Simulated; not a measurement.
# Nb2Se6Ta2, r2SCAN with spin-orbit coupling: a self-consistent calculation at fixed positions

Program: an electronic-structure code (development build), plane waves with its own PAW datasets. The cell is a known structure type with other elements put in, then strained and with its atoms displaced. It was generated, and needn't be a real material.

## Input

Lengths are in Å, energies in eV and positions fractional. Keys for the starting density, mixing and convergence are left out.

```yaml
crystal:
  lattice:
    - [6.717125, -0.008764, -0.004719]
    - [-3.366152, 5.92887, 0.085132]
    - [-0.003959, 0.080193, 5.617938]
  atoms:
    - { symbol: Nb, position: [0.33269, 0.658576, 0.751546] }
    - { symbol: Nb, position: [0.662691, 0.34271, 0.240561] }
    - { symbol: Se, position: [0.17409, 0.342376, 0.254173] }
    - { symbol: Se, position: [0.830221, 0.168848, 0.747982] }
    - { symbol: Se, position: [0.666475, 0.840031, 0.246863] }
    - { symbol: Se, position: [0.817365, 0.651573, 0.751167] }
    - { symbol: Se, position: [0.183773, 0.8428, 0.258716] }
    - { symbol: Se, position: [0.346188, 0.165444, 0.758284] }
    - { symbol: Ta, position: [0.996522, 0.003075, 0.006577] }
    - { symbol: Ta, position: [0.99733, 0.001545, 0.508647] }
kpoints:
  mp_grid: { grid: [3, 3, 3], shift: [0.5, 0.5, 0.5] }
magnetization:
  noncollinear: true
  spin_orbit: true
scf:
  occupations: { method: fermi_dirac }
hamiltonian:
  pseudopotentials: { kind: paw_fr }
  xc: r2scan
basis:
  ecutwfc: 500
```

## Result

- Free energy: -61801.6003 eV per cell, -6180.1600 eV per atom (its zero depends on the PAW datasets)
- Energy extrapolated to zero smearing: -61801.2987 eV per cell
- Valence electrons: 148
- k-points at the start of the run: 14
- Spin: spinor wavefunctions, with every site's spin moment under 0.01 μB

Electrons near each atom are the smooth valence density's integral over a sphere (radii in Å: Nb 1.40, Se 1.40, Ta 1.40). The spheres may overlap, only waves up to 11 Å⁻¹ are summed, and the values aren't ionic charges.

| Atom | Electrons |
|---|---|
| Nb 1 | 10.79 |
| Nb 2 | 10.80 |
| Se 3 | 15.27 |
| Se 4 | 15.36 |
| Se 5 | 15.38 |
| Se 6 | 15.22 |
| Se 7 | 15.26 |
| Se 8 | 15.27 |
| Ta 9 | 11.79 |
| Ta 10 | 11.78 |

Long-wave Fourier components of the smooth valence density, as its integral over the cell times exp(-iG·r), in electrons:

| h k l | d, Å | Re | Im |
|---|---|---|---|
| 0 1 0 | 5.923 | 23.4 | -1.37 |
| 1 -1 0 | 5.849 | 23.5 | 0.48 |
| 1 0 0 | 5.837 | 20.3 | 0.63 |
| 0 0 1 | 5.616 | 0.52 | 0.15 |
| 0 1 1 | 4.134 | 7.81 | -2.33 |
| 1 -1 -1 | 4.082 | -7.43 | -0.19 |
| 1 0 1 | 4.073 | -10.7 | 0.86 |
| 1 0 -1 | 4.021 | 8.11 | 1.09 |
| 1 -1 1 | 4.021 | 8.41 | -0.95 |
| 0 1 -1 | 4.019 | -8.20 | 0.51 |
| 1 -2 0 | 3.408 | 6.55 | 0.54 |
| 1 1 0 | 3.400 | 6.85 | -1.36 |
| 2 -1 0 | 3.359 | 6.58 | 4.80 |
| 0 2 0 | 2.961 | -19.8 | 0.41 |

A later search on this cell and these settings reached a lower state, so the state above isn't the ground state.
